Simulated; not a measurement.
# BaSnAg2Se4, r2SCAN: a self-consistent calculation at fixed positions

Program: an electronic-structure code (development build), plane waves with its own PAW datasets. The cell is strained, with displaced atoms. It was generated, and needn't be a real material.

## Input

Lengths are in Å, energies in eV and positions fractional. Keys for the starting density, mixing and convergence are left out.

```yaml
crystal:
  lattice:
    - [-3.644119, 3.808881, 4.161952]
    - [3.617042, -3.841182, 4.167898]
    - [3.442319, 3.649715, -4.191006]
  atoms:
    - { symbol: Ba, position: [0.013916, 0.019598, 0.980463] }
    - { symbol: Sn, position: [0.495673, 0.467863, 0.989645] }
    - { symbol: Ag, position: [0.733254, 0.231538, 0.55953] }
    - { symbol: Ag, position: [0.303388, 0.836805, 0.508507] }
    - { symbol: Se, position: [0.495253, 0.538425, 0.401038] }
    - { symbol: Se, position: [0.164743, 0.142464, 0.645985] }
    - { symbol: Se, position: [0.481235, 0.865881, 0.068463] }
    - { symbol: Se, position: [0.819464, 0.44005, 0.983597] }
kpoints:
  mp_grid: { grid: [3, 4, 4], shift: [0.5, 0.0, 0.5] }
magnetization:
  spin_polarized: false
scf:
  occupations: { method: cold, width: 0.0442 }
  lower_state_search: "off"
hamiltonian:
  pseudopotentials: { kind: paw }
  xc: r2scan
basis:
  ecutwfc: 500
```

## Result

- Free energy: -49127.5221 eV per cell, -6140.9403 eV per atom (its zero depends on the PAW datasets)
- Energy extrapolated to zero smearing: -49127.5221 eV per cell
- Valence electrons: 126
- k-points at the start of the run: 24
- Spin: not polarised

Electrons near each atom are the smooth valence density's integral over a sphere (radii in Å: Ba 1.40, Sn 1.40, Ag 1.40, Se 1.40). The spheres may overlap, only waves up to 11 Å⁻¹ are summed, and the values aren't ionic charges.

| Atom | Electrons |
|---|---|
| Ba 1 | 7.33 |
| Sn 2 | 12.85 |
| Ag 3 | 18.21 |
| Ag 4 | 18.05 |
| Se 5 | 15.14 |
| Se 6 | 15.56 |
| Se 7 | 15.11 |
| Se 8 | 15.51 |

Long-wave Fourier components of the smooth valence density, as the integral over the cell of the density times exp(-iG·r), in electrons:

| h k l | d, Å | Re | Im |
|---|---|---|---|
| 0 1 -1 | 5.575 | -34.9 | -4.61 |
| 1 0 0 | 5.531 | -27.0 | -1.53 |
| 1 0 -1 | 5.400 | 0.40 | -1.25 |
| 0 1 0 | 5.364 | -2.54 | -7.61 |
| 1 -1 0 | 5.266 | -8.14 | -3.47 |
| 0 0 1 | 4.988 | -7.25 | 6.83 |
| 1 1 -1 | 4.165 | -27.8 | -2.39 |
| 1 -1 1 | 3.725 | 14.8 | -0.38 |
| 1 -1 -1 | 3.526 | -1.11 | -2.02 |
| 0 2 -1 | 3.268 | 20.1 | 33.5 |
| 2 0 -1 | 3.266 | 22.5 | 31.8 |
| 1 1 -2 | 3.213 | 41.4 | -33.6 |
| 1 1 0 | 3.181 | 33.0 | -39.8 |
| 1 -2 1 | 3.128 | 18.5 | 32.6 |

This state isn't known to be the ground state.
